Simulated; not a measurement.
# SH2, ωPBEh: a self-consistent calculation at fixed positions

Program: an electronic-structure code (development build), plane waves with its own PAW datasets. The system is an isolated atom, molecule or cluster in a periodic box.

## Input

Lengths are in Å, energies in eV and positions fractional. Keys for the starting density, mixing and convergence are left out.

```yaml
crystal:
  lattice:
    - [8.669353, 0.0, 0.0]
    - [0.0, 7.879082, 0.0]
    - [0.0, 0.0, 8.709483]
  atoms:
    - { symbol: S, position: [0.558535768, 0.538526672, 0.566005887] }
    - { symbol: H, position: [0.419406881, 0.461473328, 0.582525612] }
    - { symbol: H, position: [0.580593119, 0.509438049, 0.417474388] }
kpoints:
  mp_grid: { grid: [1, 1, 1], shift: [0, 0, 0] }
magnetization:
  spin_polarized: false
scf:
  occupations: { method: fixed }
hamiltonian:
  pseudopotentials: { kind: paw }
  xc: wpbeh
basis:
  ecutwfc: 420
```

## Result

- Free energy: -935.3866 eV per cell, -311.7955 eV per atom (its zero depends on the PAW datasets)
- Valence electrons: 8
- k-points at the start of the run: 1
- Spin: not polarised

Electrons near each atom are the smooth valence density's integral over a sphere (radii in Å: S 1.32, H 0.66). The spheres may overlap, only waves up to 11 Å⁻¹ are summed, and the values aren't ionic charges.

| Atom | Electrons |
|---|---|
| S 1 | 5.63 |
| H 2 | 0.74 |
| H 3 | 0.77 |

Long-wave Fourier components of the smooth valence density, as its integral over the cell times exp(-iG·r), in electrons:

| h k l | d, Å | Re | Im |
|---|---|---|---|
| 0 0 1 | 8.710 | -6.63 | 2.27 |
| 1 0 0 | 8.669 | -6.72 | 2.02 |
| 0 1 0 | 7.879 | -6.89 | 1.15 |
| 1 0 1 | 6.144 | 5.17 | -3.55 |
| 1 0 -1 | 6.144 | 6.00 | 0.24 |
| 0 1 1 | 5.843 | 5.39 | -2.87 |
| 0 1 -1 | 5.843 | 6.07 | 0.95 |
| 1 1 0 | 5.831 | 5.34 | -2.73 |
| 1 -1 0 | 5.831 | 6.25 | -0.74 |
| 1 1 1 | 4.845 | -3.84 | 3.69 |
| 1 1 -1 | 4.845 | -5.07 | 0.82 |
| 1 -1 1 | 4.845 | -5.16 | 2.35 |
| 1 -1 -1 | 4.845 | -5.24 | -1.17 |
| 0 0 2 | 4.355 | 3.60 | -3.07 |

This state isn't known to be the ground state.
